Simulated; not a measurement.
# Li6Gd2Ag4, PBE: a self-consistent calculation at fixed positions

Program: an electronic-structure code (development build), plane waves with its own PAW datasets. The cell is a known structure type with other elements put in, at an estimated volume. It was generated, and needn't be a real material.

## Input

Lengths are in Å, energies in eV and positions fractional. Keys for the starting density, mixing and convergence are left out.

```yaml
crystal:
  lattice:
    - [4.35038346, 0.0, 6.90214026]
    - [-2.17519173, 3.76754411, 0.0]
    - [4.35038346, 0.0, -6.90214026]
  atoms:
    - { symbol: Li, position: [0.48815, 0.6667, 0.84515] }
    - { symbol: Li, position: [0.98815, 0.6667, 0.34515] }
    - { symbol: Li, position: [0.01185, 0.3333, 0.65485] }
    - { symbol: Li, position: [0.51185, 0.3333, 0.15485] }
    - { symbol: Li, position: [0.25, 0.0, 0.75] }
    - { symbol: Li, position: [0.75, 0.0, 0.25] }
    - { symbol: Gd, position: [0.0, 0.0, 0.0], spin: 7.0 }
    - { symbol: Gd, position: [0.5, 0.0, 0.5], spin: -7.0 }
    - { symbol: Ag, position: [0.28971, 0.6667, 0.04359] }
    - { symbol: Ag, position: [0.78971, 0.6667, 0.54359] }
    - { symbol: Ag, position: [0.21029, 0.3333, 0.45641] }
    - { symbol: Ag, position: [0.71029, 0.3333, 0.95641] }
kpoints:
  mp_grid: { grid: [3, 5, 3], shift: [0.5, 0.5, 0.5] }
magnetization:
  spin_polarized: true
scf:
  occupations: { method: fermi_dirac, width: 0.0164 }
hamiltonian:
  pseudopotentials: { kind: paw }
  xc: pbe
basis:
  ecutwfc: 420
```

## Result

- Free energy: -50256.4102 eV per cell, -4188.0342 eV per atom (its zero depends on the PAW datasets)
- Energy extrapolated to zero smearing: -50256.4069 eV per cell
- Valence electrons: 130
- k-points at the start of the run: 23
- Spin: collinear
- Total spin moment of the cell: about 0.0 μB

Electrons near each atom are the smooth valence density's integral over a sphere (radii in Å: Li 1.40, Gd 1.40, Ag 1.40). The spheres may overlap, only waves up to 11 Å⁻¹ are summed, and the values aren't ionic charges. The spin moments are the program's own, from other spheres that don't overlap.

| Atom | Electrons | Spin moment, μB |
|---|---|---|
| Li 1 | 2.86 | 0.00 |
| Li 2 | 2.86 | 0.00 |
| Li 3 | 2.86 | 0.00 |
| Li 4 | 2.86 | 0.00 |
| Li 5 | 2.69 | 0.00 |
| Li 6 | 2.69 | 0.00 |
| Gd 7 | 15.65 | 6.99 |
| Gd 8 | 15.65 | -6.99 |
| Ag 9 | 18.14 | 0.00 |
| Ag 10 | 18.14 | 0.00 |
| Ag 11 | 18.14 | 0.00 |
| Ag 12 | 18.14 | 0.00 |

Long-wave Fourier components of the smooth valence density, as its integral over the cell times exp(-iG·r), in electrons:

| h k l | d, Å | Re | Im |
|---|---|---|---|
| 1 0 -1 | 6.902 | 21.5 | 0.00 |
| 0 1 0 | 3.768 | -4.57 | 0.00 |
| 1 0 1 | 3.768 | -4.57 | 0.00 |
| 1 -1 1 | 3.768 | -4.61 | 0.00 |
| 2 0 -2 | 3.451 | -29.9 | 0.00 |
| 1 1 -1 | 3.307 | 61.5 | 0.00 |
| 1 -1 -1 | 3.307 | -21.1 | 0.00 |
| 2 0 0 | 3.307 | -21.0 | 0.00 |
| 2 -1 0 | 3.307 | 61.5 | 0.00 |
| 0 0 2 | 3.307 | 61.5 | 0.00 |
| 0 1 -2 | 3.307 | -21.0 | 0.00 |
| 2 1 -2 | 2.545 | 51.3 | 0.00 |
| 2 -1 -2 | 2.545 | 36.3 | 0.00 |
| 3 0 -1 | 2.545 | 36.3 | 0.00 |

This state isn't known to be the ground state.
